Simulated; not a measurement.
# Re2Br11PK4, PBE: a self-consistent calculation at fixed positions

Program: an electronic-structure code (development build), plane waves with its own PAW datasets. The cell is a crystal's, with a point defect. It was generated, and needn't be a real material.

## Input

Lengths are in Å, energies in eV and positions fractional. Keys for the starting density, mixing and convergence are left out.

```yaml
crystal:
  lattice:
    - [-5.156232, 10.255894, 5.154765]
    - [5.165412, 0.043545, 5.076856]
    - [5.307641, 5.252994, -0.098684]
  atoms:
    - { symbol: Re, position: [0.002136, 0.01045, 0.979016] }
    - { symbol: Re, position: [0.492547, 0.489131, 0.00838] }
    - { symbol: Br, position: [0.37962, 0.623506, 0.21808] }
    - { symbol: Br, position: [0.86763, 0.135016, 0.228781] }
    - { symbol: Br, position: [0.115455, 0.873617, 0.246484] }
    - { symbol: Br, position: [0.609914, 0.377398, 0.250693] }
    - { symbol: Br, position: [0.119592, 0.881681, 0.765069] }
    - { symbol: Br, position: [0.617649, 0.404088, 0.737217] }
    - { symbol: Br, position: [0.372783, 0.624746, 0.77168] }
    - { symbol: Br, position: [0.87897, 0.10639, 0.769649] }
    - { symbol: Br, position: [0.122481, 0.343939, 0.767786] }
    - { symbol: P, position: [0.636018, 0.846199, 0.758413] }
    - { symbol: Br, position: [0.382166, 0.133383, 0.247045] }
    - { symbol: Br, position: [0.868, 0.641932, 0.265191] }
    - { symbol: K, position: [0.119988, 0.371176, 0.257373] }
    - { symbol: K, position: [0.614078, 0.87549, 0.25172] }
    - { symbol: K, position: [0.377229, 0.134114, 0.732327] }
    - { symbol: K, position: [0.881997, 0.646836, 0.715694] }
kpoints:
  mp_grid: { grid: [2, 3, 3], shift: [0.0, 0.5, 0.5] }
magnetization:
  spin_polarized: false
scf:
  occupations: { method: fermi_dirac }
  lower_state_search: "off"
hamiltonian:
  pseudopotentials: { kind: paw }
  xc: pbe
basis:
  ecutwfc: 420
```

## Result

- Free energy: -59270.4933 eV per cell, -3292.8052 eV per atom (its zero depends on the PAW datasets)
- Energy extrapolated to zero smearing: -59270.2311 eV per cell
- Valence electrons: 148
- k-points at the start of the run: 10
- Spin: not polarised

Electrons near each atom are the smooth valence density's integral over a sphere (radii in Å: Re 1.40, Br 1.40, P 1.39, K 1.40). The spheres may overlap, only waves up to 11 Å⁻¹ are summed, and the values aren't ionic charges.

| Atom | Electrons |
|---|---|
| Re 1 | 13.67 |
| Re 2 | 13.65 |
| Br 3 | 6.20 |
| Br 4 | 6.06 |
| Br 5 | 6.11 |
| Br 6 | 6.14 |
| Br 7 | 6.17 |
| Br 8 | 6.10 |
| Br 9 | 6.16 |
| Br 10 | 6.19 |
| Br 11 | 6.22 |
| P 12 | 4.03 |
| Br 13 | 6.18 |
| Br 14 | 6.09 |
| K 15 | 7.78 |
| K 16 | 7.79 |
| K 17 | 7.79 |
| K 18 | 7.79 |

Long-wave Fourier components of the smooth valence density, as its integral over the cell times exp(-iG·r), in electrons:

| h k l | d, Å | Re | Im |
|---|---|---|---|
| 1 0 0 | 11.922 | 0.85 | -1.94 |
| 1 0 1 | 6.329 | 1.31 | 1.90 |
| 0 1 1 | 6.290 | 1.20 | -0.13 |
| 0 1 0 | 6.177 | -0.61 | -1.77 |
| 0 0 1 | 6.120 | 26.3 | -1.10 |
| 1 1 1 | 5.967 | 31.6 | 3.14 |
| 2 0 0 | 5.961 | 29.6 | 2.83 |
| 1 -1 0 | 5.902 | 31.2 | -1.43 |
| 1 -1 -1 | 5.231 | 15.1 | 1.10 |
| 2 0 1 | 5.178 | 14.9 | 0.19 |
| 1 1 0 | 5.144 | 18.5 | 1.05 |
| 1 0 -1 | 4.851 | -2.13 | -6.95 |
| 2 1 1 | 4.716 | -0.46 | -3.19 |
| 2 -1 0 | 4.700 | 1.33 | 2.53 |

This state isn't known to be the ground state.
